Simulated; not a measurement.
# Ho4Cd4Au4, r2SCAN: a self-consistent calculation at fixed positions

Program: an electronic-structure code (development build), plane waves with its own PAW datasets. The cell is a known structure type with other elements put in, then strained and with its atoms displaced. It was generated, and needn't be a real material.

## Input

Lengths are in Å, energies in eV and positions fractional. Keys for the starting density, mixing and convergence are left out.

```yaml
crystal:
  lattice:
    - [7.594306, -0.119012, -0.037179]
    - [-0.070424, 4.482754, 0.010321]
    - [-0.044504, 0.020879, 8.808652]
  atoms:
    - { symbol: Ho, position: [0.040325, 0.26238, 0.657519] }
    - { symbol: Ho, position: [0.474577, 0.743705, 0.180257] }
    - { symbol: Ho, position: [0.539499, 0.273062, 0.799212] }
    - { symbol: Ho, position: [0.959415, 0.746208, 0.329931] }
    - { symbol: Cd, position: [0.156304, 0.255246, 0.043768] }
    - { symbol: Cd, position: [0.352959, 0.725595, 0.573341] }
    - { symbol: Cd, position: [0.647742, 0.279224, 0.448854] }
    - { symbol: Cd, position: [0.869841, 0.778964, 0.933759] }
    - { symbol: Au, position: [0.259, 0.24717, 0.383732] }
    - { symbol: Au, position: [0.241236, 0.777245, 0.869327] }
    - { symbol: Au, position: [0.754015, 0.251604, 0.138067] }
    - { symbol: Au, position: [0.739498, 0.754928, 0.625984] }
kpoints:
  mp_grid: { grid: [3, 4, 2], shift: [0.0, 0.0, 0.0] }
magnetization:
  spin_polarized: false
scf:
  occupations: { method: gaussian, width: 0.2113 }
  lower_state_search: standard
hamiltonian:
  pseudopotentials: { kind: paw }
  xc: r2scan
basis:
  ecutwfc: 500
```

## Result

- Free energy: -131046.1958 eV per cell, -10920.5163 eV per atom (its zero depends on the PAW datasets)
- Energy extrapolated to zero smearing: -131045.5028 eV per cell
- Valence electrons: 240
- k-points at the start of the run: 14
- Spin: not polarised

Electrons near each atom are the smooth valence density's integral over a sphere (radii in Å: Ho 1.40, Cd 1.40, Au 1.40). The spheres may overlap, only waves up to 11 Å⁻¹ are summed, and the values aren't ionic charges.

| Atom | Electrons |
|---|---|
| Ho 1 | 18.83 |
| Ho 2 | 18.78 |
| Ho 3 | 18.81 |
| Ho 4 | 18.80 |
| Cd 5 | 18.74 |
| Cd 6 | 18.83 |
| Cd 7 | 18.82 |
| Cd 8 | 18.73 |
| Au 9 | 17.89 |
| Au 10 | 17.92 |
| Au 11 | 17.87 |
| Au 12 | 17.94 |

Long-wave Fourier components of the smooth valence density, as its integral over the cell times exp(-iG·r), in electrons:

| h k l | d, Å | Re | Im |
|---|---|---|---|
| 0 0 1 | 8.808 | -7.46 | 5.33 |
| 1 0 0 | 7.591 | -0.43 | -0.15 |
| 1 0 -1 | 5.779 | 7.11 | -2.36 |
| 1 0 1 | 5.723 | 16.0 | -2.80 |
| 0 1 0 | 4.481 | -4.68 | -0.23 |
| 0 0 2 | 4.404 | 6.35 | -3.98 |
| 0 1 1 | 4.001 | 0.89 | 4.63 |
| 0 1 -1 | 3.987 | 15.1 | 2.89 |
| 1 -1 0 | 3.913 | 7.49 | -2.13 |
| 1 0 -2 | 3.826 | -3.16 | -13.7 |
| 1 1 0 | 3.807 | 4.76 | 1.10 |
| 2 0 0 | 3.796 | -15.7 | -2.41 |
| 1 0 2 | 3.793 | 21.6 | 1.68 |
| 1 -1 -1 | 3.588 | 0.11 | -0.51 |

This state isn't known to be the ground state.
